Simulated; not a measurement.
# Cs2Ni2Cl6, r2SCAN +U: a self-consistent calculation at fixed positions

Program: an electronic-structure code (development build), plane waves with its own PAW datasets. The cell is a known structure type with other elements put in, at an estimated volume. It was generated, and needn't be a real material.

## Input

Lengths are in Å, energies in eV and positions fractional. Keys for the starting density, mixing and convergence are left out.

```yaml
crystal:
  lattice:
    - [7.119632, 0.0, 0.0]
    - [-3.559816, 6.165784, 0.0]
    - [0.0, 0.0, 5.962602]
  atoms:
    - { symbol: Cs, position: [0.3333, 0.6667, 0.75] }
    - { symbol: Cs, position: [0.6666, 0.3333, 0.25] }
    - { symbol: Ni, position: [0.0, 0.0, 0.0] }
    - { symbol: Ni, position: [0.0, 0.0, 0.5] }
    - { symbol: Cl, position: [0.1545, 0.8455, 0.25] }
    - { symbol: Cl, position: [0.309, 0.1545, 0.75] }
    - { symbol: Cl, position: [0.1545, 0.309, 0.25] }
    - { symbol: Cl, position: [0.8455, 0.1545, 0.75] }
    - { symbol: Cl, position: [0.691, 0.8455, 0.25] }
    - { symbol: Cl, position: [0.8455, 0.691, 0.75] }
kpoints:
  mp_grid: { grid: [3, 3, 3], shift: [0.0, 0.0, 0.5] }
magnetization:
  spin_polarized: false
scf:
  occupations: { method: fermi_dirac }
  lower_state_search: "off"
hamiltonian:
  pseudopotentials: { kind: paw }
  xc: r2scan
  hubbard:
    projectors: all-electron-ortho-atomic
    sites: [{ species: Ni, l: d, u_eff: 1.97 }]
basis:
  ecutwfc: 500
```

## Result

- Free energy: -29575.2192 eV per cell, -2957.5219 eV per atom (its zero depends on the PAW datasets)
- Energy extrapolated to zero smearing: -29575.0213 eV per cell
- Valence electrons: 96
- k-points at the start of the run: 8
- Spin: not polarised

Electrons near each atom are the smooth valence density's integral over a sphere (radii in Å: Cs 1.40, Ni 1.38, Cl 1.28). The spheres may overlap, only waves up to 11 Å⁻¹ are summed, and the values aren't ionic charges.

| Atom | Electrons |
|---|---|
| Cs 1 | 6.70 |
| Cs 2 | 6.70 |
| Ni 3 | 17.38 |
| Ni 4 | 17.38 |
| Cl 5 | 6.24 |
| Cl 6 | 6.24 |
| Cl 7 | 6.24 |
| Cl 8 | 6.24 |
| Cl 9 | 6.24 |
| Cl 10 | 6.24 |

Eigenvalues of the Hubbard occupation matrices (for one spin):

- Ni 3 3d: 0.67 0.67 0.99 0.99 0.99
- Ni 4 3d: 0.67 0.67 0.99 0.99 0.99

Long-wave Fourier components of the smooth valence density, as its integral over the cell times exp(-iG·r), in electrons:

| h k l | d, Å | Re | Im |
|---|---|---|---|
| 0 1 0 | 6.166 | 35.7 | 0.00 |
| 1 0 0 | 6.166 | 35.7 | 0.00 |
| 1 -1 0 | 6.166 | 35.7 | 0.00 |
| 0 1 1 | 4.286 | -1.50 | 0.00 |
| 0 1 -1 | 4.286 | 1.50 | 0.00 |
| 1 0 1 | 4.286 | 1.50 | 0.00 |
| 1 0 -1 | 4.286 | -1.50 | 0.00 |
| 1 -1 1 | 4.286 | -1.50 | 0.00 |
| 1 -1 -1 | 4.286 | 1.50 | 0.00 |
| 1 1 0 | 3.560 | 28.7 | 0.00 |
| 1 -2 0 | 3.560 | 28.7 | 0.00 |
| 2 -1 0 | 3.560 | 28.7 | 0.01 |
| 0 2 0 | 3.083 | 13.5 | 0.00 |
| 2 0 0 | 3.083 | 13.6 | 0.00 |

This state isn't known to be the ground state.
